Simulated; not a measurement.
# Ni4W, PBE: a self-consistent calculation at fixed positions

Program: an electronic-structure code (development build), plane waves with its own PAW datasets. The cell is a crystal's, with a point defect. It was generated, and needn't be a real material.

## Input

Lengths are in Å, energies in eV and positions fractional. Keys for the starting density, mixing and convergence are left out.

```yaml
crystal:
  lattice:
    - [0.084705, 0.076576, 3.526046]
    - [2.769605, -2.768985, 1.769578]
    - [2.759567, 2.843651, -1.632973]
  atoms:
    - { symbol: Ni, position: [0.416108, 0.814939, 0.582112] }
    - { symbol: W, position: [0.19958, 0.432124, 0.783996] }
    - { symbol: Ni, position: [0.597338, 0.199961, 0.409048] }
    - { symbol: Ni, position: [0.82042, 0.6106, 0.20772] }
    - { symbol: Ni, position: [0.008697, 0.008172, 0.010951] }
kpoints:
  mp_grid: { grid: [6, 5, 5], shift: [0.0, 0.0, 0.5] }
magnetization:
  spin_polarized: false
scf:
  occupations: { method: fermi_dirac, width: 0.1124 }
  lower_state_search: "off"
hamiltonian:
  pseudopotentials: { kind: paw }
  xc: pbe
basis:
  ecutwfc: 420
```

## Result

- Free energy: -33743.7565 eV per cell, -6748.7513 eV per atom (its zero depends on the PAW datasets)
- Energy extrapolated to zero smearing: -33743.6646 eV per cell
- Valence electrons: 86
- k-points at the start of the run: 76
- Spin: not polarised

Electrons near each atom are the smooth valence density's integral over a sphere (radii in Å: Ni 1.38, W 1.40). The spheres may overlap, only waves up to 11 Å⁻¹ are summed, and the values aren't ionic charges.

| Atom | Electrons |
|---|---|
| Ni 1 | 18.35 |
| W 2 | 12.81 |
| Ni 3 | 18.32 |
| Ni 4 | 18.32 |
| Ni 5 | 18.24 |

Long-wave Fourier components of the smooth valence density, as the integral over the cell of the density times exp(-iG·r), in electrons:

| h k l | d, Å | Re | Im |
|---|---|---|---|
| 0 0 1 | 4.011 | -4.86 | -7.15 |
| 0 1 0 | 3.912 | 5.63 | 4.54 |
| 1 0 0 | 3.051 | -1.20 | 5.57 |
| 1 1 0 | 3.035 | 1.82 | -2.26 |
| 1 1 -1 | 2.938 | 1.55 | -5.85 |
| 1 0 -1 | 2.906 | 9.01 | 4.54 |
| 0 1 -1 | 2.842 | 3.14 | -2.24 |
| 0 1 1 | 2.761 | -0.73 | 4.30 |
| 1 0 1 | 2.129 | 48.0 | -3.15 |
| 1 1 1 | 2.106 | 7.17 | 3.84 |
| 1 -1 0 | 2.054 | -3.34 | -6.41 |
| 1 2 0 | 2.040 | 45.2 | -8.81 |
| 1 2 -1 | 2.024 | -4.20 | 7.46 |
| 1 1 -2 | 2.010 | 44.4 | -5.10 |

This state isn't known to be the ground state. Spin polarisation was switched off, and a magnetic state may lie much lower.
